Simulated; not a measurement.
# Au3In3Sm2Ce, r2SCAN: a self-consistent calculation at fixed positions

Program: an electronic-structure code (development build), plane waves with its own PAW datasets. The cell is a crystal's, with a point defect. It was generated, and needn't be a real material.

## Input

Lengths are in Å, energies in eV and positions fractional. Keys for the starting density, mixing and convergence are left out.

```yaml
crystal:
  lattice:
    - [3.815039, 6.480075, -0.100172]
    - [-3.687142, 6.406234, -0.036395]
    - [-0.033418, -0.041314, 3.927917]
  atoms:
    - { symbol: Au, position: [0.331672, 0.329297, 0.979036] }
    - { symbol: Au, position: [0.66451, 0.659191, 0.989686] }
    - { symbol: In, position: [0.242219, 0.761885, 0.007595] }
    - { symbol: In, position: [0.744863, 0.006986, 0.002872] }
    - { symbol: In, position: [0.994449, 0.248786, 0.98809] }
    - { symbol: Sm, position: [0.579295, 0.408202, 0.512642] }
    - { symbol: Sm, position: [0.416433, 0.00019, 0.505531] }
    - { symbol: Ce, position: [0.989358, 0.597715, 0.499796] }
    - { symbol: Au, position: [0.99767, 0.000197, 0.50058] }
kpoints:
  mp_grid: { grid: [3, 3, 5], shift: [0.5, 0.0, 0.0] }
magnetization:
  spin_polarized: false
scf:
  occupations: { method: fermi_dirac }
  lower_state_search: standard
hamiltonian:
  pseudopotentials: { kind: paw }
  xc: r2scan
basis:
  ecutwfc: 500
```

## Result

- Free energy: -79427.7766 eV per cell, -8825.3085 eV per atom (its zero depends on the PAW datasets)
- Energy extrapolated to zero smearing: -79427.5348 eV per cell
- Valence electrons: 140
- k-points at the start of the run: 23
- Spin: not polarised

Electrons near each atom are the smooth valence density's integral over a sphere (radii in Å: Au 1.40, In 1.40, Sm 1.40, Ce 1.40). The spheres may overlap, only waves up to 11 Å⁻¹ are summed, and the values aren't ionic charges.

| Atom | Electrons |
|---|---|
| Au 1 | 18.11 |
| Au 2 | 18.11 |
| In 3 | 11.72 |
| In 4 | 11.74 |
| In 5 | 11.72 |
| Sm 6 | 13.81 |
| Sm 7 | 13.81 |
| Ce 8 | 9.39 |
| Au 9 | 18.23 |

Long-wave Fourier components of the smooth valence density, as its integral over the cell times exp(-iG·r), in electrons:

| h k l | d, Å | Re | Im |
|---|---|---|---|
| 1 0 0 | 6.537 | -2.85 | 0.77 |
| 1 1 0 | 6.441 | 6.00 | -1.67 |
| 0 1 0 | 6.428 | 6.39 | -3.16 |
| 0 0 1 | 3.927 | 13.7 | 4.17 |
| 2 1 0 | 3.758 | 23.5 | 0.15 |
| 1 -1 0 | 3.750 | 22.7 | -2.03 |
| 1 2 0 | 3.696 | 18.8 | 2.68 |
| 1 0 -1 | 3.404 | -6.37 | 1.49 |
| 1 1 -1 | 3.384 | -13.5 | 1.34 |
| 0 1 1 | 3.357 | -11.9 | -0.32 |
| 0 1 -1 | 3.345 | -16.3 | 3.06 |
| 1 0 1 | 3.329 | -5.66 | -1.67 |
| 1 1 1 | 3.322 | -13.0 | -0.89 |
| 2 0 0 | 3.269 | 6.83 | 0.27 |

This state isn't known to be the ground state.
